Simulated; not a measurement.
# Re2Pt2La, a composed functional: a self-consistent calculation at fixed positions

Program: an electronic-structure code (development build), plane waves with its own PAW datasets. The cell is a known structure type with other elements put in, at an estimated volume. It was generated, and needn't be a real material.

## Input

Lengths are in Å, energies in eV and positions fractional. Keys for the starting density, mixing and convergence are left out.

```yaml
crystal:
  lattice:
    - [0.0, 4.235673, 0.0]
    - [4.235673, 0.0, 0.0]
    - [2.117837, 2.117837, -4.855152]
  atoms:
    - { symbol: Re, position: [0.375, 0.375, 0.25] }
    - { symbol: Re, position: [0.625, 0.625, 0.75] }
    - { symbol: Pt, position: [0.75, 0.25, 0.5] }
    - { symbol: Pt, position: [0.25, 0.75, 0.5] }
    - { symbol: La, position: [0.0, 0.0, 0.0] }
kpoints:
  mp_grid: { grid: [5, 5, 4], shift: [0.5, 0.5, 0.5] }
magnetization:
  spin_polarized: false
scf:
  occupations: { method: fermi_dirac }
  lower_state_search: "off"
hamiltonian:
  pseudopotentials: { kind: paw }
  xc: { exchange: { pbe: 0.79, slater: 0.21 }, correlation: pbesol }
basis:
  ecutwfc: 420
```

## Result

- Free energy: -52750.9290 eV per cell, -10550.1858 eV per atom (its zero depends on the PAW datasets)
- Energy extrapolated to zero smearing: -52750.8455 eV per cell
- Valence electrons: 77
- k-points at the start of the run: 30
- Spin: not polarised

Electrons near each atom are the smooth valence density's integral over a sphere (radii in Å: Re 1.40, Pt 1.40, La 1.40). The spheres may overlap, only waves up to 11 Å⁻¹ are summed, and the values aren't ionic charges.

| Atom | Electrons |
|---|---|
| Re 1 | 14.25 |
| Re 2 | 14.25 |
| Pt 3 | 17.61 |
| Pt 4 | 17.61 |
| La 5 | 8.37 |

Long-wave Fourier components of the smooth valence density, as its integral over the cell times exp(-iG·r), in electrons:

| h k l | d, Å | Re | Im |
|---|---|---|---|
| 0 0 1 | 4.855 | -22.0 | 0.00 |
| 0 1 1 | 3.882 | -8.81 | 0.00 |
| 1 0 1 | 3.882 | -8.81 | 0.00 |
| 1 0 0 | 3.882 | -8.81 | 0.00 |
| 0 1 0 | 3.882 | -8.81 | 0.00 |
| 1 1 1 | 2.995 | -1.21 | 0.00 |
| 1 -1 0 | 2.995 | -1.20 | 0.00 |
| 0 1 2 | 2.572 | 12.6 | 0.00 |
| 1 0 -1 | 2.572 | 12.6 | 0.00 |
| 0 1 -1 | 2.572 | 12.6 | 0.00 |
| 1 0 2 | 2.572 | 12.6 | 0.00 |
| 1 1 2 | 2.549 | 21.1 | 0.00 |
| 1 -1 -1 | 2.549 | 21.1 | 0.00 |
| 1 1 0 | 2.549 | 21.1 | 0.00 |

This state isn't known to be the ground state.
